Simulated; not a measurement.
# O7Zn2V2, PBE: a self-consistent calculation at fixed positions

Program: an electronic-structure code (development build), plane waves with its own PAW datasets. The cell is disordered. It was generated, and needn't be a real material.

## Input

Lengths are in Å, energies in eV and positions fractional. Keys for the starting density, mixing and convergence are left out.

```yaml
crystal:
  lattice:
    - [5.145126, -0.286501, -0.338111]
    - [-0.427648, 6.201071, -0.215929]
    - [-0.529448, -0.97736, 4.722398]
  atoms:
    - { symbol: O, position: [0.777328, 0.268321, 0.32826] }
    - { symbol: O, position: [0.815505, 0.088297, 0.880879] }
    - { symbol: O, position: [0.41309, 0.370968, 0.483993] }
    - { symbol: O, position: [0.167334, 0.563482, 0.377994] }
    - { symbol: O, position: [0.739312, 0.350048, 0.726989] }
    - { symbol: O, position: [0.950857, 0.818853, 0.439032] }
    - { symbol: Zn, position: [0.162998, 0.741663, 0.852671] }
    - { symbol: Zn, position: [0.676942, 0.696949, 0.987993] }
    - { symbol: V, position: [0.27846, 0.30392, 0.941428] }
    - { symbol: V, position: [0.441265, 0.948422, 0.44842] }
    - { symbol: O, position: [0.002846, 0.045267, 0.232405] }
kpoints:
  mp_grid: { grid: [4, 3, 4], shift: [0.5, 0.5, 0.0] }
magnetization:
  spin_polarized: false
scf:
  occupations: { method: fermi_dirac }
  lower_state_search: "off"
hamiltonian:
  pseudopotentials: { kind: paw }
  xc: pbe
basis:
  ecutwfc: 420
```

## Result

- Free energy: -16409.1222 eV per cell, -1491.7384 eV per atom (its zero depends on the PAW datasets)
- Energy extrapolated to zero smearing: -16408.8631 eV per cell
- Valence electrons: 92
- k-points at the start of the run: 24
- Spin: not polarised

Electrons near each atom are the smooth valence density's integral over a sphere (radii in Å: O 0.95, Zn 1.40, V 1.40). The spheres may overlap, only waves up to 11 Å⁻¹ are summed, and the values aren't ionic charges.

| Atom | Electrons |
|---|---|
| O 1 | 5.21 |
| O 2 | 5.31 |
| O 3 | 5.32 |
| O 4 | 5.31 |
| O 5 | 5.28 |
| O 6 | 5.35 |
| Zn 7 | 10.99 |
| Zn 8 | 10.95 |
| V 9 | 11.34 |
| V 10 | 11.41 |
| O 11 | 5.29 |

Long-wave Fourier components of the smooth valence density, as the integral over the cell of the density times exp(-iG·r), in electrons:

| h k l | d, Å | Re | Im |
|---|---|---|---|
| 0 1 0 | 5.974 | 2.34 | 2.54 |
| 1 0 0 | 5.027 | 0.21 | -4.31 |
| 0 0 1 | 4.634 | 3.17 | 1.93 |
| 0 1 -1 | 4.211 | -4.81 | 8.37 |
| 1 -1 0 | 4.202 | 0.38 | -0.82 |
| 1 0 -1 | 3.797 | 3.49 | 4.48 |
| 1 1 0 | 3.568 | 4.27 | 8.84 |
| 1 1 -1 | 3.331 | 0.50 | -6.33 |
| 0 1 1 | 3.283 | -6.56 | -3.25 |
| 1 -1 1 | 3.134 | 21.9 | 3.39 |
| 1 0 1 | 3.117 | 6.00 | 0.80 |
| 1 -1 -1 | 3.092 | 13.2 | 9.00 |
| 0 2 0 | 2.987 | -14.5 | 7.35 |
| 0 2 -1 | 2.860 | -16.1 | -2.44 |

This state isn't known to be the ground state.
